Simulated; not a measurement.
# KLaO2, a composed functional: a self-consistent calculation at fixed positions

Program: an electronic-structure code (development build), plane waves with its own PAW datasets. The cell is strained, with displaced atoms. It was generated, and needn't be a real material.

## Input

Lengths are in Å, energies in eV and positions fractional. Keys for the starting density, mixing and convergence are left out.

```yaml
crystal:
  lattice:
    - [3.656446, -0.006354, 0.001077]
    - [-1.833726, 3.158412, -0.005314]
    - [-1.828242, 1.045628, 6.147419]
  atoms:
    - { symbol: K, position: [0.990631, 0.017068, 0.982015] }
    - { symbol: La, position: [0.518008, 0.471214, 0.544092] }
    - { symbol: O, position: [0.213918, 0.676881, 0.733709] }
    - { symbol: O, position: [0.760783, 0.263606, 0.261349] }
kpoints:
  mp_grid: { grid: [4, 4, 2], shift: [0, 0, 0] }
magnetization:
  spin_polarized: false
scf:
  occupations: { method: fermi_dirac }
hamiltonian:
  pseudopotentials: { kind: paw }
  xc:
    exchange: pbe
    correlation: pbe
    exx: { coeff: 0.187, omega: 0.201 }
basis:
  ecutwfc: 420
```

## Result

The hybrid ran on the mesh above. Its free energy and density were then corrected to a 6×6×3 mesh, by adding the change that a PBE run showed between the two meshes.

- Free energy: -8930.5423 eV per cell, -2232.6356 eV per atom (its zero depends on the PAW datasets)
- Valence electrons: 32
- k-points at the start of the run: 20
- Spin: not polarised

Electrons near each atom are the smooth valence density's integral over a sphere (radii in Å: K 1.40, La 1.40, O 0.95). The spheres may overlap, only waves up to 11 Å⁻¹ are summed, and the values aren't ionic charges.

| Atom | Electrons |
|---|---|
| K 1 | 7.98 |
| La 2 | 8.23 |
| O 3 | 5.73 |
| O 4 | 5.55 |

Long-wave Fourier components of the smooth valence density, as the integral over the cell of the density times exp(-iG·r), in electrons:

| h k l | d, Å | Re | Im |
|---|---|---|---|
| 0 0 1 | 6.149 | -1.38 | 2.94 |
| 1 -1 -1 | 3.122 | 2.98 | 0.12 |
| 1 0 0 | 3.113 | 2.41 | 0.88 |
| 0 1 0 | 3.112 | -1.50 | -1.78 |
| 0 0 2 | 3.075 | -0.59 | -1.36 |
| 1 -1 0 | 2.998 | -0.24 | 0.66 |
| 1 0 -1 | 2.990 | -0.16 | -0.21 |
| 0 1 1 | 2.983 | 0.62 | -2.08 |
| 1 -1 -2 | 2.609 | 15.2 | -0.56 |
| 0 1 -1 | 2.608 | 15.1 | 1.87 |
| 1 0 1 | 2.605 | 15.2 | 0.34 |
| 1 -1 1 | 2.406 | 1.42 | 2.50 |
| 1 0 -2 | 2.401 | 1.84 | -1.73 |
| 0 1 2 | 2.394 | 4.77 | 2.10 |

This state isn't known to be the ground state.
